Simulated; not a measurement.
# PCu4, PBE: a self-consistent calculation at fixed positions

Program: an electronic-structure code (development build), plane waves with its own PAW datasets. The system is an isolated atom, molecule or cluster in a periodic box.

## Input

Lengths are in Å, energies in eV and positions fractional. Keys for the starting density, mixing and convergence are left out.

```yaml
crystal:
  lattice:
    - [9.948223, 0.0, 0.0]
    - [0.0, 9.990055, 0.0]
    - [0.0, 0.0, 10.877487]
  atoms:
    - { symbol: P, position: [0.621611928, 0.603450147, 0.464117279] }
    - { symbol: Cu, position: [0.376783445, 0.624794272, 0.439784096], spin: 1 }
    - { symbol: Cu, position: [0.501486269, 0.413785047, 0.344594836], spin: 1 }
    - { symbol: Cu, position: [0.623216555, 0.375205728, 0.568332974], spin: 1 }
    - { symbol: Cu, position: [0.493537575, 0.585035187, 0.655405164], spin: 1 }
kpoints:
  mp_grid: { grid: [1, 1, 1], shift: [0.0, 0.0, 0.0] }
magnetization:
  spin_polarized: true
scf:
  occupations: { method: fermi_dirac }
hamiltonian:
  pseudopotentials: { kind: paw }
  xc: pbe
basis:
  ecutwfc: 420
```

## Result

- Free energy: -27248.1241 eV per cell, -5449.6248 eV per atom (its zero depends on the PAW datasets)
- Energy extrapolated to zero smearing: -27248.0522 eV per cell
- Valence electrons: 81
- k-points at the start of the run: 1
- Spin: collinear
- Total spin moment of the cell: about 0.6 μB

Electrons near each atom are the smooth valence density's integral over a sphere (radii in Å: P 1.39, Cu 1.40). The spheres may overlap, only waves up to 11 Å⁻¹ are summed, and the values aren't ionic charges. The spin moments are the program's own, from other spheres that don't overlap.

| Atom | Electrons | Spin moment, μB |
|---|---|---|
| P 1 | 4.15 | 0.12 |
| Cu 2 | 18.13 | 0.03 |
| Cu 3 | 18.06 | 0.04 |
| Cu 4 | 18.08 | 0.04 |
| Cu 5 | 18.14 | 0.03 |

Long-wave Fourier components of the smooth valence density, as its integral over the cell times exp(-iG·r), in electrons:

| h k l | d, Å | Re | Im |
|---|---|---|---|
| 0 0 1 | 10.877 | -59.4 | -0.21 |
| 0 1 0 | 9.990 | -61.5 | 2.70 |
| 1 0 0 | 9.948 | -66.5 | 2.68 |
| 0 1 1 | 7.358 | 39.5 | -2.59 |
| 0 1 -1 | 7.358 | 48.9 | -2.83 |
| 1 0 1 | 7.341 | 38.5 | -2.21 |
| 1 0 -1 | 7.341 | 55.4 | -2.45 |
| 1 1 0 | 7.049 | 67.6 | -3.61 |
| 1 -1 0 | 7.049 | 35.1 | -0.13 |
| 1 1 1 | 5.916 | -36.7 | 4.35 |
| 1 1 -1 | 5.916 | -63.2 | 2.51 |
| 1 -1 1 | 5.916 | -22.7 | -1.16 |
| 1 -1 -1 | 5.916 | -19.2 | 0.91 |
| 0 0 2 | 5.439 | 14.5 | 0.35 |

This state isn't known to be the ground state.
